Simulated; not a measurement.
# TeTi, PBE: a self-consistent calculation at fixed positions

Program: an electronic-structure code (development build), plane waves with its own PAW datasets. The cell is a known structure type with other elements put in, at an estimated volume. It was generated, and needn't be a real material.

## Input

Lengths are in Å, energies in eV and positions fractional. Keys for the starting density, mixing and convergence are left out.

```yaml
crystal:
  lattice:
    - [0.0, 2.892004, 2.892004]
    - [2.892004, 0.0, 2.892004]
    - [2.892004, 2.892004, 0.0]
  atoms:
    - { symbol: Te, position: [0.0, 0.0, 0.0] }
    - { symbol: Ti, position: [0.5, 0.5, 0.5] }
kpoints:
  mp_grid: { grid: [5, 5, 5], shift: [0.0, 0.0, 0.0] }
magnetization:
  spin_polarized: false
scf:
  occupations: { method: methfessel_paxton, width: 0.04 }
  lower_state_search: "off"
hamiltonian:
  pseudopotentials: { kind: paw }
  xc: pbe
basis:
  ecutwfc: 420
```

## Result

- Free energy: -9480.2575 eV per cell, -4740.1288 eV per atom (its zero depends on the PAW datasets)
- Energy extrapolated to zero smearing: -9480.2576 eV per cell
- Valence electrons: 28
- k-points at the start of the run: 10
- Spin: not polarised

Electrons near each atom are the smooth valence density's integral over a sphere (radii in Å: Te 1.40, Ti 1.40). The spheres may overlap, only waves up to 11 Å⁻¹ are summed, and the values aren't ionic charges.

| Atom | Electrons |
|---|---|
| Te 1 | 14.26 |
| Ti 2 | 10.69 |

Long-wave Fourier components of the smooth valence density, as its integral over the cell times exp(-iG·r), in electrons:

| h k l | d, Å | Re | Im |
|---|---|---|---|
| 1 1 1 | 3.339 | 2.40 | 0.00 |
| 0 0 1 | 3.339 | 2.40 | 0.00 |
| 0 1 0 | 3.339 | 2.40 | 0.00 |
| 1 0 0 | 3.339 | 2.40 | 0.00 |
| 0 1 1 | 2.892 | 16.1 | 0.00 |
| 1 0 1 | 2.892 | 16.1 | 0.00 |
| 1 1 0 | 2.892 | 16.1 | 0.00 |
| 1 1 2 | 2.045 | 11.2 | 0.00 |
| 1 2 1 | 2.045 | 11.2 | 0.00 |
| 1 -1 0 | 2.045 | 11.2 | 0.00 |
| 2 1 1 | 2.045 | 11.2 | 0.00 |
| 0 1 -1 | 2.045 | 11.2 | 0.00 |
| 1 0 -1 | 2.045 | 11.2 | 0.00 |
| 2 2 1 | 1.744 | 0.85 | 0.00 |

This state isn't known to be the ground state.
